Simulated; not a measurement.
# Te2Cu3O6Br2, r2SCAN: a self-consistent calculation at fixed positions

Program: an electronic-structure code (development build), plane waves with its own PAW datasets. The cell is disordered. It was generated, and needn't be a real material.

## Input

Lengths are in Å, energies in eV and positions fractional. Keys for the starting density, mixing and convergence are left out.

```yaml
crystal:
  lattice:
    - [8.528549, -0.132966, -0.511983]
    - [-0.889734, 5.679235, 0.171112]
    - [0.865272, 0.001536, 4.991588]
  atoms:
    - { symbol: Te, position: [0.216523, 0.62414, 0.087332] }
    - { symbol: Te, position: [0.488703, 0.34683, 0.189374] }
    - { symbol: Cu, position: [0.561199, 0.002448, 0.749329] }
    - { symbol: Cu, position: [0.051435, 0.778463, 0.620822] }
    - { symbol: O, position: [0.72377, 0.041064, 0.161563] }
    - { symbol: O, position: [0.309003, 0.080779, 0.560801] }
    - { symbol: O, position: [0.17351, 0.340093, 0.684632] }
    - { symbol: O, position: [0.502861, 0.80824, 0.21898] }
    - { symbol: Cu, position: [0.891699, 0.268965, 0.530001] }
    - { symbol: O, position: [0.348954, 0.62435, 0.532542] }
    - { symbol: O, position: [0.704137, 0.693781, 0.949305] }
    - { symbol: Br, position: [0.735544, 0.681054, 0.432105] }
    - { symbol: Br, position: [0.107833, 0.095298, 0.102888] }
kpoints:
  mp_grid: { grid: [2, 3, 4], shift: [0.0, 0.5, 0.0] }
magnetization:
  spin_polarized: false
scf:
  occupations: { method: gaussian, width: 0.275 }
  lower_state_search: "off"
hamiltonian:
  pseudopotentials: { kind: paw }
  xc: r2scan
basis:
  ecutwfc: 500
```

## Result

- Free energy: -42851.0720 eV per cell, -3296.2363 eV per atom (its zero depends on the PAW datasets)
- Energy extrapolated to zero smearing: -42850.8988 eV per cell
- Valence electrons: 139
- k-points at the start of the run: 14
- Spin: not polarised

Electrons near each atom are the smooth valence density's integral over a sphere (radii in Å: Te 1.40, Cu 1.40, O 0.95, Br 1.40). The spheres may overlap, only waves up to 11 Å⁻¹ are summed, and the values aren't ionic charges.

| Atom | Electrons |
|---|---|
| Te 1 | 13.70 |
| Te 2 | 13.59 |
| Cu 3 | 17.78 |
| Cu 4 | 17.84 |
| O 5 | 5.28 |
| O 6 | 5.28 |
| O 7 | 5.26 |
| O 8 | 5.29 |
| Cu 9 | 17.80 |
| O 10 | 5.26 |
| O 11 | 5.28 |
| Br 12 | 5.84 |
| Br 13 | 5.95 |

Long-wave Fourier components of the smooth valence density, as its integral over the cell times exp(-iG·r), in electrons:

| h k l | d, Å | Re | Im |
|---|---|---|---|
| 1 0 0 | 8.364 | -3.89 | -4.42 |
| 0 1 0 | 5.664 | 6.97 | 5.31 |
| 1 -1 0 | 5.119 | -19.4 | 10.4 |
| 0 0 1 | 5.033 | -17.5 | 8.25 |
| 1 0 1 | 4.547 | -23.6 | 6.68 |
| 1 1 0 | 4.353 | 1.74 | 15.7 |
| 2 0 0 | 4.182 | 13.1 | -13.8 |
| 1 0 -1 | 4.111 | -20.4 | -15.9 |
| 0 1 1 | 3.806 | -9.18 | 25.6 |
| 0 1 -1 | 3.721 | 2.38 | -10.4 |
| 2 -1 0 | 3.683 | -10.1 | -8.19 |
| 1 -1 1 | 3.680 | 12.8 | -11.9 |
| 1 -1 -1 | 3.504 | 6.82 | 20.2 |
| 1 1 1 | 3.425 | -7.62 | -5.83 |

This state isn't known to be the ground state.
